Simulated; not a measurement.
# Ho4Au4Ge4, a composed functional: a self-consistent calculation at fixed positions

Program: an electronic-structure code (development build), plane waves with its own PAW datasets. The cell is a slab in vacuum. It was generated, and needn't be a real material.

## Input

Lengths are in Å, energies in eV and positions fractional. Keys for the starting density, mixing and convergence are left out.

```yaml
crystal:
  lattice:
    - [8.408944, 0.0, 0.0]
    - [-1.064426, 4.372733, 0.0]
    - [0.0, 0.0, 14.69738]
  atoms:
    - { symbol: Ho, position: [0.124033, 0.736844, 0.187944] }
    - { symbol: Ho, position: [0.344518, 0.353849, 0.418559] }
    - { symbol: Ho, position: [0.49526, 0.905365, 0.055165] }
    - { symbol: Ho, position: [0.703117, 0.52363, 0.286186] }
    - { symbol: Au, position: [0.283612, 0.286314, 0.039356] }
    - { symbol: Au, position: [0.483904, 0.908597, 0.270283] }
    - { symbol: Au, position: [0.826987, 0.558998, 0.078248] }
    - { symbol: Au, position: [0.02607, 0.191061, 0.306391] }
    - { symbol: Ge, position: [0.80505, 0.071639, 0.156013] }
    - { symbol: Ge, position: [0.017752, 0.741985, 0.393565] }
    - { symbol: Ge, position: [0.365174, 0.359261, 0.210197] }
    - { symbol: Ge, position: [0.527862, 0.958457, 0.435333] }
kpoints:
  mp_grid: { grid: [3, 4, 1], shift: [0.0, 0.5, 0.0] }
magnetization:
  spin_polarized: false
scf:
  occupations: { method: fermi_dirac }
  lower_state_search: "off"
hamiltonian:
  pseudopotentials: { kind: paw }
  xc: { exchange: pbe, correlation: vwn5 }
basis:
  ecutwfc: 420
```

## Result

- Free energy: -115882.9709 eV per cell, -9656.9142 eV per atom (its zero depends on the PAW datasets)
- Energy extrapolated to zero smearing: -115881.6039 eV per cell
- Valence electrons: 216
- k-points at the start of the run: 6
- Spin: not polarised

Electrons near each atom are the smooth valence density's integral over a sphere (radii in Å: Ho 1.40, Au 1.40, Ge 1.40). The spheres may overlap, only waves up to 11 Å⁻¹ are summed, and the values aren't ionic charges.

| Atom | Electrons |
|---|---|
| Ho 1 | 19.01 |
| Ho 2 | 19.03 |
| Ho 3 | 18.96 |
| Ho 4 | 19.02 |
| Au 5 | 17.90 |
| Au 6 | 18.13 |
| Au 7 | 17.92 |
| Au 8 | 18.00 |
| Ge 9 | 13.06 |
| Ge 10 | 12.88 |
| Ge 11 | 13.13 |
| Ge 12 | 13.00 |

Long-wave Fourier components of the smooth valence density, as its integral over the cell times exp(-iG·r), in electrons:

| h k l | d, Å | Re | Im |
|---|---|---|---|
| 0 0 1 | 14.697 | 17.8 | -144 |
| 1 0 0 | 8.170 | -21.8 | -14.6 |
| 0 0 2 | 7.349 | -15.7 | -4.10 |
| 1 0 1 | 7.141 | -3.42 | 10.1 |
| 1 0 -1 | 7.141 | 2.83 | 1.12 |
| 1 0 2 | 5.464 | -9.75 | -15.5 |
| 1 0 -2 | 5.464 | -27.3 | -8.59 |
| 0 0 3 | 4.899 | 16.8 | -31.8 |
| 0 1 0 | 4.373 | 0.20 | 0.63 |
| 1 -1 0 | 4.302 | 2.62 | -6.36 |
| 1 0 3 | 4.202 | -12.7 | 9.67 |
| 1 0 -3 | 4.202 | 0.78 | -4.49 |
| 0 1 1 | 4.191 | 3.70 | 5.06 |
| 0 1 -1 | 4.191 | -3.83 | 1.57 |

This state isn't known to be the ground state.
